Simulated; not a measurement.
# O8Li2Fe2As2, r2SCAN: a self-consistent calculation at fixed positions

Program: an electronic-structure code (development build), plane waves with its own PAW datasets. The cell is disordered. It was generated, and needn't be a real material.

## Input

Lengths are in Å, energies in eV and positions fractional. Keys for the starting density, mixing and convergence are left out.

```yaml
crystal:
  lattice:
    - [5.311982, 0.155006, 1.619767]
    - [-0.379032, 5.780395, -0.352756]
    - [-1.602169, 0.608872, 4.917278]
  atoms:
    - { symbol: O, position: [0.200552, 0.863714, 0.639665] }
    - { symbol: O, position: [0.753504, 0.606079, 0.120695] }
    - { symbol: O, position: [0.895984, 0.335094, 0.104607] }
    - { symbol: O, position: [0.247768, 0.210429, 0.688015] }
    - { symbol: Li, position: [0.2451, 0.507734, 0.988949] }
    - { symbol: Li, position: [0.716676, 0.165644, 0.457589] }
    - { symbol: Fe, position: [0.464673, 0.792983, 0.306881] }
    - { symbol: Fe, position: [0.020696, 0.911195, 0.192104] }
    - { symbol: As, position: [0.541085, 0.187465, 0.987122] }
    - { symbol: As, position: [0.573227, 0.806252, 0.796819] }
    - { symbol: O, position: [0.814369, 0.64891, 0.473702] }
    - { symbol: O, position: [0.966962, 0.372222, 0.707704] }
    - { symbol: O, position: [0.927817, 0.669659, 0.803547] }
    - { symbol: O, position: [0.8797, 0.071523, 0.830545] }
kpoints:
  mp_grid: { grid: [3, 3, 4], shift: [0.0, 0.5, 0.0] }
magnetization:
  spin_polarized: false
scf:
  occupations: { method: fermi_dirac }
  lower_state_search: "off"
hamiltonian:
  pseudopotentials: { kind: paw }
  xc: r2scan
basis:
  ecutwfc: 500
```

## Result

- Free energy: -23626.8237 eV per cell, -1687.6303 eV per atom (its zero depends on the PAW datasets)
- Energy extrapolated to zero smearing: -23626.6182 eV per cell
- Valence electrons: 116
- k-points at the start of the run: 19
- Spin: not polarised

Electrons near each atom are the smooth valence density's integral over a sphere (radii in Å: O 0.95, Li 1.40, Fe 1.40, As 1.40). The spheres may overlap, only waves up to 11 Å⁻¹ are summed, and the values aren't ionic charges.

| Atom | Electrons |
|---|---|
| O 1 | 5.36 |
| O 2 | 5.45 |
| O 3 | 5.44 |
| O 4 | 5.33 |
| Li 5 | 2.84 |
| Li 6 | 2.82 |
| Fe 7 | 15.33 |
| Fe 8 | 15.04 |
| As 9 | 13.93 |
| As 10 | 14.04 |
| O 11 | 5.38 |
| O 12 | 5.30 |
| O 13 | 5.41 |
| O 14 | 5.48 |

Long-wave Fourier components of the smooth valence density, as its integral over the cell times exp(-iG·r), in electrons:

| h k l | d, Å | Re | Im |
|---|---|---|---|
| 0 1 0 | 5.778 | 17.4 | 19.9 |
| 1 0 0 | 5.548 | -1.77 | 14.3 |
| 0 0 1 | 5.191 | 16.8 | 2.76 |
| 1 -1 0 | 4.108 | -3.80 | -1.03 |
| 0 1 1 | 4.021 | 14.0 | -15.0 |
| 1 1 0 | 3.903 | -6.82 | -13.6 |
| 1 0 -1 | 3.812 | -2.15 | 9.39 |
| 1 0 1 | 3.769 | -2.75 | 8.78 |
| 0 1 -1 | 3.719 | -7.95 | -8.68 |
| 1 -1 -1 | 3.327 | 5.17 | -3.12 |
| 1 1 1 | 3.189 | -0.77 | -3.77 |
| 1 -1 1 | 3.125 | -7.65 | -6.54 |
| 1 1 -1 | 3.054 | 5.52 | 30.3 |
| 0 2 0 | 2.889 | -24.4 | 8.88 |

This state isn't known to be the ground state.
